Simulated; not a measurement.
# La2Ni2Ga6, PBE: a self-consistent calculation at fixed positions

Program: an electronic-structure code (development build), plane waves with its own PAW datasets. The cell is disordered. It was generated, and needn't be a real material.

## Input

Lengths are in Å, energies in eV and positions fractional. Keys for the starting density, mixing and convergence are left out.

```yaml
crystal:
  lattice:
    - [6.731444, 0.128061, 0.509123]
    - [0.307582, 5.766371, -1.59443]
    - [-0.961304, 0.29555, 4.862597]
  atoms:
    - { symbol: La, position: [0.11592, 0.912856, 0.700759] }
    - { symbol: La, position: [0.675211, 0.41304, 0.161902] }
    - { symbol: Ni, position: [0.656259, 0.779185, 0.659637] }
    - { symbol: Ni, position: [0.917113, 0.48965, 0.726765] }
    - { symbol: Ga, position: [0.347179, 0.757186, 0.216219] }
    - { symbol: Ga, position: [0.706798, 0.901967, 0.159946] }
    - { symbol: Ga, position: [0.262562, 0.159736, 0.311416] }
    - { symbol: Ga, position: [0.236452, 0.384818, 0.958312] }
    - { symbol: Ga, position: [0.39156, 0.510278, 0.601509] }
    - { symbol: Ga, position: [0.703606, 0.158995, 0.603313] }
kpoints:
  mp_grid: { grid: [3, 3, 4], shift: [0.5, 0.0, 0.5] }
magnetization:
  spin_polarized: false
scf:
  occupations: { method: fermi_dirac }
  lower_state_search: "off"
hamiltonian:
  pseudopotentials: { kind: paw }
  xc: pbe
basis:
  ecutwfc: 420
```

## Result

- Free energy: -46878.9658 eV per cell, -4687.8966 eV per atom (its zero depends on the PAW datasets)
- Energy extrapolated to zero smearing: -46878.8788 eV per cell
- Valence electrons: 136
- k-points at the start of the run: 18
- Spin: not polarised

Electrons near each atom are the smooth valence density's integral over a sphere (radii in Å: La 1.40, Ni 1.38, Ga 1.40). The spheres may overlap, only waves up to 11 Å⁻¹ are summed, and the values aren't ionic charges.

| Atom | Electrons |
|---|---|
| La 1 | 8.32 |
| La 2 | 8.36 |
| Ni 3 | 17.68 |
| Ni 4 | 17.57 |
| Ga 5 | 12.31 |
| Ga 6 | 12.13 |
| Ga 7 | 12.21 |
| Ga 8 | 12.35 |
| Ga 9 | 12.31 |
| Ga 10 | 12.28 |

Long-wave Fourier components of the smooth valence density, as its integral over the cell times exp(-iG·r), in electrons:

| h k l | d, Å | Re | Im |
|---|---|---|---|
| 1 0 0 | 6.703 | -14.8 | 6.41 |
| 0 1 0 | 5.851 | -11.4 | 7.04 |
| 0 0 1 | 4.822 | -12.3 | 15.8 |
| 1 1 0 | 4.463 | -16.7 | -2.56 |
| 1 -1 0 | 4.354 | 5.65 | 19.5 |
| 0 1 -1 | 4.174 | -1.18 | 19.0 |
| 1 0 -1 | 4.136 | 26.0 | -24.6 |
| 1 1 -1 | 3.738 | -4.78 | 11.8 |
| 1 0 1 | 3.724 | -11.7 | 5.22 |
| 0 1 1 | 3.389 | -6.51 | -22.6 |
| 1 -1 1 | 3.376 | -2.00 | -1.63 |
| 2 0 0 | 3.351 | -37.2 | -1.41 |
| 1 -1 -1 | 3.104 | 2.20 | 6.87 |
| 1 1 1 | 2.951 | -9.72 | -5.38 |

This state isn't known to be the ground state.
